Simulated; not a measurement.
# Y2Co4, PBEsol: a self-consistent calculation at fixed positions

Program: an electronic-structure code (development build), plane waves with its own PAW datasets. The cell is a known structure type with other elements put in, at an estimated volume. It was generated, and needn't be a real material.

## Input

Lengths are in Å, energies in eV and positions fractional. Keys for the starting density, mixing and convergence are left out.

```yaml
crystal:
  lattice:
    - [0.0, 3.574548, 3.574548]
    - [3.574548, 0.0, 3.574548]
    - [3.574548, 3.574548, 0.0]
  atoms:
    - { symbol: "Y", position: [0.0, 0.0, 0.0] }
    - { symbol: "Y", position: [0.25, 0.25, 0.25] }
    - { symbol: Co, position: [0.625, 0.625, 0.625] }
    - { symbol: Co, position: [0.125, 0.625, 0.625] }
    - { symbol: Co, position: [0.625, 0.625, 0.125] }
    - { symbol: Co, position: [0.625, 0.125, 0.625] }
kpoints:
  mp_grid: { grid: [4, 4, 4], shift: [0.0, 0.0, 0.0] }
magnetization:
  spin_polarized: false
scf:
  occupations: { method: fermi_dirac }
  lower_state_search: "off"
hamiltonian:
  pseudopotentials: { kind: paw }
  xc: pbesol
basis:
  ecutwfc: 420
```

## Result

- Free energy: -27963.2219 eV per cell, -4660.5370 eV per atom (its zero depends on the PAW datasets)
- Energy extrapolated to zero smearing: -27963.0766 eV per cell
- Valence electrons: 90
- k-points at the start of the run: 8
- Spin: not polarised

Electrons near each atom are the smooth valence density's integral over a sphere (radii in Å: Y 1.40, Co 1.39). The spheres may overlap, only waves up to 11 Å⁻¹ are summed, and the values aren't ionic charges.

| Atom | Electrons |
|---|---|
| Y 1 | 9.07 |
| Y 2 | 9.07 |
| Co 3 | 16.83 |
| Co 4 | 16.83 |
| Co 5 | 16.83 |
| Co 6 | 16.83 |

Long-wave Fourier components of the smooth valence density, as its integral over the cell times exp(-iG·r), in electrons:

| h k l | d, Å | Re | Im |
|---|---|---|---|
| 0 0 1 | 4.128 | -13.2 | 13.2 |
| 0 1 0 | 4.128 | -13.2 | 13.2 |
| 1 0 0 | 4.128 | -13.2 | 13.2 |
| 1 1 1 | 4.128 | -13.2 | -13.2 |
| 1 2 1 | 2.528 | 8.34 | 0.00 |
| 2 1 1 | 2.528 | 8.34 | 0.00 |
| 0 1 -1 | 2.528 | 8.34 | 0.00 |
| 1 0 -1 | 2.528 | 8.34 | 0.00 |
| 1 1 2 | 2.528 | 8.34 | 0.00 |
| 1 -1 0 | 2.528 | 8.34 | 0.00 |
| 0 1 2 | 2.155 | 17.6 | 17.6 |
| 0 2 1 | 2.155 | 17.6 | 17.6 |
| 1 0 2 | 2.155 | 17.6 | 17.6 |
| 1 1 -1 | 2.155 | 17.6 | -17.6 |

This state isn't known to be the ground state.
